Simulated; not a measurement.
# Cl6K2Mn, a composed functional: a self-consistent calculation at fixed positions

Program: an electronic-structure code (development build), plane waves with its own PAW datasets. The cell matches entry 4344121 of the Crystallography Open Database, at 0.972 times its volume per atom.

## Input

Lengths are in Å, energies in eV and positions fractional. Keys for the starting density, mixing and convergence are left out.

```yaml
crystal:
  lattice:
    - [0.0, 4.77635725, 4.77635725]
    - [4.77635725, 0.0, 4.77635725]
    - [4.77635725, 4.77635725, 0.0]
  atoms:
    - { symbol: Cl, position: [0.764, 0.236, 0.236] }
    - { symbol: Cl, position: [0.236, 0.764, 0.236] }
    - { symbol: Cl, position: [0.236, 0.764, 0.764] }
    - { symbol: Cl, position: [0.764, 0.236, 0.764] }
    - { symbol: Cl, position: [0.236, 0.236, 0.764] }
    - { symbol: Cl, position: [0.764, 0.764, 0.236] }
    - { symbol: K, position: [0.25, 0.25, 0.25] }
    - { symbol: K, position: [0.75, 0.75, 0.75] }
    - { symbol: Mn, position: [0.0, 0.0, 0.0] }
kpoints:
  mp_grid: { grid: [3, 3, 3], shift: [0.0, 0.0, 0.0] }
magnetization:
  spin_polarized: false
scf:
  occupations: { method: fermi_dirac }
  lower_state_search: "off"
hamiltonian:
  pseudopotentials: { kind: paw }
  xc: { exchange: r2scan, correlation: pbe }
basis:
  ecutwfc: 500
```

## Result

- Free energy: -13503.4349 eV per cell, -1500.3817 eV per atom (its zero depends on the PAW datasets)
- Energy extrapolated to zero smearing: -13503.2579 eV per cell
- Valence electrons: 75
- k-points at the start of the run: 4
- Spin: not polarised

Electrons near each atom are the smooth valence density's integral over a sphere (radii in Å: Cl 1.28, K 1.40, Mn 1.40). The spheres may overlap, only waves up to 11 Å⁻¹ are summed, and the values aren't ionic charges.

| Atom | Electrons |
|---|---|
| Cl 1 | 6.26 |
| Cl 2 | 6.26 |
| Cl 3 | 6.26 |
| Cl 4 | 6.26 |
| Cl 5 | 6.26 |
| Cl 6 | 6.26 |
| K 7 | 7.80 |
| K 8 | 7.80 |
| Mn 9 | 14.88 |

Long-wave Fourier components of the smooth valence density, as its integral over the cell times exp(-iG·r), in electrons:

| h k l | d, Å | Re | Im |
|---|---|---|---|
| 0 0 1 | 5.515 | 16.1 | 0.00 |
| 0 1 0 | 5.515 | 16.1 | 0.00 |
| 1 0 0 | 5.515 | 16.1 | 0.00 |
| 1 1 1 | 5.515 | 16.1 | 0.00 |
| 0 1 1 | 4.776 | 9.82 | 0.00 |
| 1 0 1 | 4.776 | 9.82 | 0.00 |
| 1 1 0 | 4.776 | 9.82 | 0.00 |
| 0 1 -1 | 3.377 | 14.0 | 0.00 |
| 1 0 -1 | 3.377 | 14.0 | 0.00 |
| 1 1 2 | 3.377 | 14.0 | 0.00 |
| 1 2 1 | 3.377 | 14.0 | 0.00 |
| 1 -1 0 | 3.377 | 14.0 | 0.00 |
| 2 1 1 | 3.377 | 14.0 | 0.00 |
| 0 1 2 | 2.880 | 9.41 | 0.00 |

This state isn't known to be the ground state.
